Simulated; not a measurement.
# Nd3Ge4Li4, r2SCAN: a self-consistent calculation at fixed positions

Program: an electronic-structure code (development build), plane waves with its own PAW datasets. The cell is strained, with displaced atoms. It was generated, and needn't be a real material.

## Input

Lengths are in Å, energies in eV and positions fractional. Keys for the starting density, mixing and convergence are left out.

```yaml
crystal:
  lattice:
    - [-0.023192, 6.809948, 0.067728]
    - [4.448667, -0.015047, -0.032735]
    - [2.267084, 3.324499, -7.313244]
  atoms:
    - { symbol: Nd, position: [0.011383, 0.978594, 0.994348] }
    - { symbol: Nd, position: [0.362667, 0.834989, 0.244259] }
    - { symbol: Nd, position: [0.627069, 0.109869, 0.750289] }
    - { symbol: Ge, position: [0.666406, 0.475967, 0.005481] }
    - { symbol: Ge, position: [0.336507, 0.504211, 0.985956] }
    - { symbol: Ge, position: [0.19854, 0.198234, 0.573227] }
    - { symbol: Ge, position: [0.789024, 0.806, 0.433848] }
    - { symbol: Li, position: [0.650913, 0.318048, 0.353099] }
    - { symbol: Li, position: [0.005763, 0.32505, 0.347002] }
    - { symbol: Li, position: [0.358023, 0.670701, 0.676627] }
    - { symbol: Li, position: [0.969769, 0.662034, 0.661136] }
kpoints:
  mp_grid: { grid: [3, 4, 3], shift: [0.5, 0.5, 0.5] }
magnetization:
  spin_polarized: false
scf:
  occupations: { method: fermi_dirac }
  lower_state_search: standard
hamiltonian:
  pseudopotentials: { kind: paw }
  xc: r2scan
basis:
  ecutwfc: 500
```

## Result

- Free energy: -40066.4835 eV per cell, -3642.4076 eV per atom (its zero depends on the PAW datasets)
- Energy extrapolated to zero smearing: -40065.9325 eV per cell
- Valence electrons: 110
- k-points at the start of the run: 18
- Spin: not polarised

Electrons near each atom are the smooth valence density's integral over a sphere (radii in Å: Nd 1.40, Ge 1.40, Li 1.40). The spheres may overlap, only waves up to 11 Å⁻¹ are summed, and the values aren't ionic charges.

| Atom | Electrons |
|---|---|
| Nd 1 | 11.47 |
| Nd 2 | 11.50 |
| Nd 3 | 11.54 |
| Ge 4 | 13.18 |
| Ge 5 | 13.25 |
| Ge 6 | 12.94 |
| Ge 7 | 13.00 |
| Li 8 | 2.85 |
| Li 9 | 2.93 |
| Li 10 | 2.90 |
| Li 11 | 2.94 |

Long-wave Fourier components of the smooth valence density, as its integral over the cell times exp(-iG·r), in electrons:

| h k l | d, Å | Re | Im |
|---|---|---|---|
| 0 0 1 | 7.329 | 8.99 | 2.02 |
| 1 0 0 | 6.222 | -7.80 | -0.42 |
| 1 0 1 | 6.129 | -11.6 | -2.19 |
| 0 1 1 | 4.274 | -1.98 | 2.26 |
| 0 1 0 | 4.239 | 1.47 | 1.62 |
| 1 0 -1 | 4.008 | -9.66 | -1.53 |
| 1 0 2 | 3.933 | -4.81 | 0.79 |
| 1 -1 0 | 3.735 | 19.5 | 1.19 |
| 1 1 1 | 3.713 | 22.4 | -1.80 |
| 0 0 2 | 3.664 | 23.7 | 1.01 |
| 2 0 1 | 3.404 | 26.2 | 1.52 |
| 1 -1 -1 | 3.360 | -1.01 | -4.10 |
| 1 1 2 | 3.314 | -3.68 | 2.53 |
| 0 1 2 | 3.314 | -24.7 | -2.75 |

This state isn't known to be the ground state.
